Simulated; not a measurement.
# Ba4Ge2S8, r2SCAN: a self-consistent calculation at fixed positions

Program: an electronic-structure code (development build), plane waves with its own PAW datasets. The cell is a known structure type with other elements put in, at an estimated volume. It was generated, and needn't be a real material.

## Input

Lengths are in Å, energies in eV and positions fractional. Keys for the starting density, mixing and convergence are left out.

```yaml
crystal:
  lattice:
    - [6.779462, 0.0, 0.0]
    - [0.0, 6.874431, 0.0]
    - [-2.914137, 0.0, 8.398923]
  atoms:
    - { symbol: Ba, position: [0.2854, 0.25, 0.07688] }
    - { symbol: Ba, position: [0.7146, 0.75, 0.92312] }
    - { symbol: Ba, position: [0.21266, 0.25, 0.5458] }
    - { symbol: Ba, position: [0.78734, 0.75, 0.4542] }
    - { symbol: Ge, position: [0.79291, 0.25, 0.71097] }
    - { symbol: Ge, position: [0.20709, 0.75, 0.28903] }
    - { symbol: S, position: [0.63161, 0.25, 0.44204] }
    - { symbol: S, position: [0.36839, 0.75, 0.55796] }
    - { symbol: S, position: [0.98951, 0.49117, 0.22706] }
    - { symbol: S, position: [0.01049, 0.99117, 0.77294] }
    - { symbol: S, position: [0.01049, 0.50883, 0.77294] }
    - { symbol: S, position: [0.98951, 0.00883, 0.22706] }
    - { symbol: S, position: [0.5857, 0.25, 0.86643] }
    - { symbol: S, position: [0.4143, 0.75, 0.13357] }
kpoints:
  mp_grid: { grid: [3, 3, 2], shift: [0.0, 0.0, 0.5] }
magnetization:
  spin_polarized: false
scf:
  occupations: { method: fermi_dirac, width: 0.0211 }
  lower_state_search: "off"
hamiltonian:
  pseudopotentials: { kind: paw }
  xc: r2scan
basis:
  ecutwfc: 500
```

## Result

- Free energy: -39734.0089 eV per cell, -2838.1435 eV per atom (its zero depends on the PAW datasets)
- Energy extrapolated to zero smearing: -39734.0089 eV per cell
- Valence electrons: 116
- k-points at the start of the run: 6
- Spin: not polarised

Electrons near each atom are the smooth valence density's integral over a sphere (radii in Å: Ba 1.40, Ge 1.40, S 1.32). The spheres may overlap, only waves up to 11 Å⁻¹ are summed, and the values aren't ionic charges.

| Atom | Electrons |
|---|---|
| Ba 1 | 7.31 |
| Ba 2 | 7.31 |
| Ba 3 | 7.34 |
| Ba 4 | 7.34 |
| Ge 5 | 13.24 |
| Ge 6 | 13.24 |
| S 7 | 5.32 |
| S 8 | 5.32 |
| S 9 | 5.37 |
| S 10 | 5.37 |
| S 11 | 5.37 |
| S 12 | 5.37 |
| S 13 | 5.34 |
| S 14 | 5.34 |

Long-wave Fourier components of the smooth valence density, as its integral over the cell times exp(-iG·r), in electrons:

| h k l | d, Å | Re | Im |
|---|---|---|---|
| 0 0 1 | 8.399 | -7.42 | 0.00 |
| 1 0 0 | 6.405 | 11.7 | 0.00 |
| 1 0 -1 | 6.159 | 21.5 | 0.00 |
| 0 1 1 | 5.320 | 23.6 | 0.00 |
| 0 1 -1 | 5.320 | -23.6 | 0.00 |
| 1 1 0 | 4.686 | 9.77 | 0.00 |
| 1 -1 0 | 4.686 | -9.77 | 0.00 |
| 1 1 -1 | 4.587 | -10.9 | 0.00 |
| 1 -1 -1 | 4.587 | 10.9 | 0.00 |
| 1 0 1 | 4.439 | -26.4 | 0.00 |
| 0 0 2 | 4.199 | -14.7 | 0.00 |
| 1 0 -2 | 4.199 | -11.1 | 0.00 |
| 1 1 1 | 3.729 | -3.43 | 0.00 |
| 1 -1 1 | 3.729 | 3.43 | 0.00 |

This state isn't known to be the ground state.
